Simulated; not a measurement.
# KYbCd2, PBE: a self-consistent calculation at fixed positions

Program: an electronic-structure code (development build), plane waves with its own PAW datasets. The cell is a known structure type with other elements put in, at an estimated volume. It was generated, and needn't be a real material.

## Input

Lengths are in Å, energies in eV and positions fractional. Keys for the starting density, mixing and convergence are left out.

```yaml
crystal:
  lattice:
    - [2.015249, 3.490514, 0.0]
    - [-2.015249, 3.490514, 0.0]
    - [-2.015249, 1.163501, 7.417519]
  atoms:
    - { symbol: K, position: [0.5, 0.0, 0.5] }
    - { symbol: Yb, position: [0.0, 0.0, 0.0] }
    - { symbol: Cd, position: [0.2653, 0.4694, 0.7959] }
    - { symbol: Cd, position: [0.7347, 0.5306, 0.2041] }
kpoints:
  mp_grid: { grid: [5, 5, 3], shift: [0.0, 0.0, 0.0] }
magnetization:
  spin_polarized: false
scf:
  occupations: { method: fermi_dirac }
  lower_state_search: "off"
hamiltonian:
  pseudopotentials: { kind: paw }
  xc: pbe
basis:
  ecutwfc: 420
```

## Result

- Free energy: -31839.8727 eV per cell, -7959.9682 eV per atom (its zero depends on the PAW datasets)
- Energy extrapolated to zero smearing: -31839.8092 eV per cell
- Valence electrons: 73
- k-points at the start of the run: 24
- Spin: not polarised

Electrons near each atom are the smooth valence density's integral over a sphere (radii in Å: K 1.40, Yb 1.40, Cd 1.40). The spheres may overlap, only waves up to 11 Å⁻¹ are summed, and the values aren't ionic charges.

| Atom | Electrons |
|---|---|
| K 1 | 7.93 |
| Yb 2 | 22.27 |
| Cd 3 | 18.92 |
| Cd 4 | 18.92 |

Long-wave Fourier components of the smooth valence density, as its integral over the cell times exp(-iG·r), in electrons:

| h k l | d, Å | Re | Im |
|---|---|---|---|
| 0 0 1 | 7.418 | 24.9 | 0.00 |
| 0 0 2 | 3.709 | -1.29 | 0.00 |
| 0 1 1 | 3.448 | 9.19 | 0.00 |
| 1 1 0 | 3.448 | 9.19 | 0.00 |
| 1 0 0 | 3.448 | 9.19 | 0.00 |
| 0 1 0 | 3.330 | -5.27 | 0.00 |
| 1 0 -1 | 3.330 | -5.27 | 0.00 |
| 1 1 1 | 3.330 | -5.27 | 0.00 |
| 0 1 2 | 2.957 | 45.9 | 0.00 |
| 1 0 1 | 2.957 | 45.9 | 0.00 |
| 1 1 -1 | 2.957 | 45.9 | 0.00 |
| 0 1 -1 | 2.747 | -0.71 | 0.00 |
| 1 0 -2 | 2.747 | -0.71 | 0.00 |
| 1 1 2 | 2.747 | -0.71 | 0.00 |

This state isn't known to be the ground state.
